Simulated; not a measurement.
# O6Sn4K4, a composed functional: a self-consistent calculation at fixed positions

Program: an electronic-structure code (development build), plane waves with its own PAW datasets. The cell is a slab in vacuum. It was generated, and needn't be a real material.

## Input

Lengths are in Å, energies in eV and positions fractional. Keys for the starting density, mixing and convergence are left out.

```yaml
crystal:
  lattice:
    - [5.889729, 0.0, 0.0]
    - [3.005933, -5.234566, 0.0]
    - [0.0, 0.0, 17.30462]
  atoms:
    - { symbol: O, position: [0.561052, 0.0383, 0.041165] }
    - { symbol: O, position: [0.872308, 0.401444, 0.307154] }
    - { symbol: O, position: [0.188039, 0.218668, 0.163723] }
    - { symbol: O, position: [0.553181, 0.588233, 0.451635] }
    - { symbol: O, position: [0.048077, 0.526434, 0.041538] }
    - { symbol: O, position: [0.419462, 0.875063, 0.31161] }
    - { symbol: Sn, position: [0.381065, 0.341337, 0.092139] }
    - { symbol: Sn, position: [0.728714, 0.72772, 0.377658] }
    - { symbol: Sn, position: [0.068513, 0.062684, 0.245809] }
    - { symbol: Sn, position: [0.434644, 0.403769, 0.524867] }
    - { symbol: K, position: [0.057518, 0.09489, 0.039191] }
    - { symbol: K, position: [0.382729, 0.409606, 0.31478] }
    - { symbol: K, position: [0.722855, 0.694089, 0.172784] }
    - { symbol: K, position: [0.016305, 0.090298, 0.441853] }
kpoints:
  mp_grid: { grid: [4, 4, 1], shift: [0.5, 0.5, 0.0] }
magnetization:
  spin_polarized: false
scf:
  occupations: { method: gaussian, width: 0.091 }
  lower_state_search: "off"
hamiltonian:
  pseudopotentials: { kind: paw }
  xc: { exchange: { pbe: 0.22, rpbe: 0.78 }, correlation: pbe }
basis:
  ecutwfc: 420
```

## Result

- Free energy: -33699.5298 eV per cell, -2407.1093 eV per atom (its zero depends on the PAW datasets)
- Energy extrapolated to zero smearing: -33699.4945 eV per cell
- Valence electrons: 128
- k-points at the start of the run: 8
- Spin: not polarised

Electrons near each atom are the smooth valence density's integral over a sphere (radii in Å: O 0.95, Sn 1.40, K 1.40). The spheres may overlap, only waves up to 11 Å⁻¹ are summed, and the values aren't ionic charges.

| Atom | Electrons |
|---|---|
| O 1 | 5.64 |
| O 2 | 5.67 |
| O 3 | 5.71 |
| O 4 | 5.66 |
| O 5 | 5.57 |
| O 6 | 5.71 |
| Sn 7 | 12.98 |
| Sn 8 | 12.51 |
| Sn 9 | 12.44 |
| Sn 10 | 12.18 |
| K 11 | 7.88 |
| K 12 | 7.85 |
| K 13 | 7.86 |
| K 14 | 7.85 |

Long-wave Fourier components of the smooth valence density, as its integral over the cell times exp(-iG·r), in electrons:

| h k l | d, Å | Re | Im |
|---|---|---|---|
| 0 0 1 | 17.305 | -5.87 | -70.7 |
| 0 0 2 | 8.652 | 11.8 | -2.42 |
| 0 0 3 | 5.768 | 5.53 | -19.3 |
| 0 1 0 | 5.235 | -7.43 | -16.0 |
| 1 1 0 | 5.159 | -7.22 | -9.72 |
| 1 0 0 | 5.107 | -6.44 | -8.00 |
| 0 1 1 | 5.010 | 7.88 | -13.8 |
| 0 1 -1 | 5.010 | 15.7 | -9.37 |
| 1 1 1 | 4.944 | -36.4 | 18.1 |
| 1 1 -1 | 4.944 | -0.38 | -2.08 |
| 1 0 1 | 4.899 | 10.6 | -14.8 |
| 1 0 -1 | 4.899 | 14.5 | -6.89 |
| 0 1 2 | 4.479 | -29.3 | -6.51 |
| 0 1 -2 | 4.479 | 9.42 | -8.84 |

This state isn't known to be the ground state.
